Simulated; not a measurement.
# H4P2Se8Au2, r2SCAN: a self-consistent calculation at fixed positions

Program: an electronic-structure code (development build), plane waves with its own PAW datasets. The cell is a known structure type with other elements put in, then strained and with its atoms displaced. It was generated, and needn't be a real material.

## Input

Lengths are in Å, energies in eV and positions fractional. Keys for the starting density, mixing and convergence are left out.

```yaml
crystal:
  lattice:
    - [5.826906, -0.011287, 0.026518]
    - [-0.011687, 6.072212, 0.017811]
    - [-0.358631, 0.02572, 8.47078]
  atoms:
    - { symbol: H, position: [0.464267, 0.238125, 0.82755] }
    - { symbol: H, position: [0.550755, 0.731921, 0.165876] }
    - { symbol: P, position: [0.292582, 0.254396, 0.290655] }
    - { symbol: P, position: [0.724855, 0.730358, 0.720452] }
    - { symbol: Se, position: [0.32818, 0.250094, 0.502514] }
    - { symbol: Se, position: [0.6917, 0.72723, 0.500296] }
    - { symbol: Se, position: [0.875679, 0.00161, 0.76339] }
    - { symbol: Se, position: [0.100575, 0.512889, 0.235557] }
    - { symbol: Se, position: [0.090682, 0.008432, 0.240515] }
    - { symbol: Se, position: [0.934154, 0.504549, 0.790047] }
    - { symbol: Au, position: [0.999926, 0.496718, 0.00235] }
    - { symbol: Au, position: [0.975433, 0.99619, 0.002349] }
    - { symbol: H, position: [0.80832, 0.230558, 0.463747] }
    - { symbol: H, position: [0.21084, 0.766411, 0.53815] }
    - { symbol: Se, position: [0.527508, 0.265022, 0.169189] }
    - { symbol: Se, position: [0.494716, 0.77027, 0.822561] }
kpoints:
  mp_grid: { grid: [3, 3, 2], shift: [0.5, 0.0, 0.5] }
magnetization:
  spin_polarized: false
scf:
  occupations: { method: gaussian, width: 0.0723 }
  lower_state_search: "off"
hamiltonian:
  pseudopotentials: { kind: paw }
  xc: r2scan
basis:
  ecutwfc: 500
```

## Result

- Free energy: -71696.8215 eV per cell, -4481.0513 eV per atom (its zero depends on the PAW datasets)
- Energy extrapolated to zero smearing: -71696.8050 eV per cell
- Valence electrons: 180
- k-points at the start of the run: 9
- Spin: not polarised

Electrons near each atom are the smooth valence density's integral over a sphere (radii in Å: H 0.66, P 1.39, Se 1.40, Au 1.40). The spheres may overlap, only waves up to 11 Å⁻¹ are summed, and the values aren't ionic charges.

| Atom | Electrons |
|---|---|
| H 1 | 0.45 |
| H 2 | 0.45 |
| P 3 | 8.39 |
| P 4 | 9.27 |
| Se 5 | 15.54 |
| Se 6 | 15.41 |
| Se 7 | 16.06 |
| Se 8 | 16.06 |
| Se 9 | 15.94 |
| Se 10 | 17.28 |
| Au 11 | 19.35 |
| Au 12 | 18.57 |
| H 13 | 0.43 |
| H 14 | 0.43 |
| Se 15 | 15.67 |
| Se 16 | 15.87 |

Long-wave Fourier components of the smooth valence density, as its integral over the cell times exp(-iG·r), in electrons:

| h k l | d, Å | Re | Im |
|---|---|---|---|
| 0 0 1 | 8.472 | 23.6 | -0.26 |
| 0 1 0 | 6.072 | -1.97 | 0.48 |
| 1 0 0 | 5.823 | 36.3 | 5.04 |
| 0 1 1 | 4.949 | -29.8 | 2.72 |
| 0 1 -1 | 4.922 | 28.4 | -2.82 |
| 1 0 -1 | 4.886 | 67.3 | 5.35 |
| 1 0 1 | 4.716 | 1.32 | 2.43 |
| 0 0 2 | 4.236 | -13.7 | 2.76 |
| 1 -1 0 | 4.210 | 23.2 | 2.28 |
| 1 1 0 | 4.195 | -27.1 | 6.66 |
| 1 -1 -1 | 3.818 | -2.12 | 7.44 |
| 1 1 -1 | 3.795 | 1.38 | 9.81 |
| 1 1 1 | 3.725 | 37.7 | -4.63 |
| 1 -1 1 | 3.724 | -50.1 | 1.01 |

This state isn't known to be the ground state.
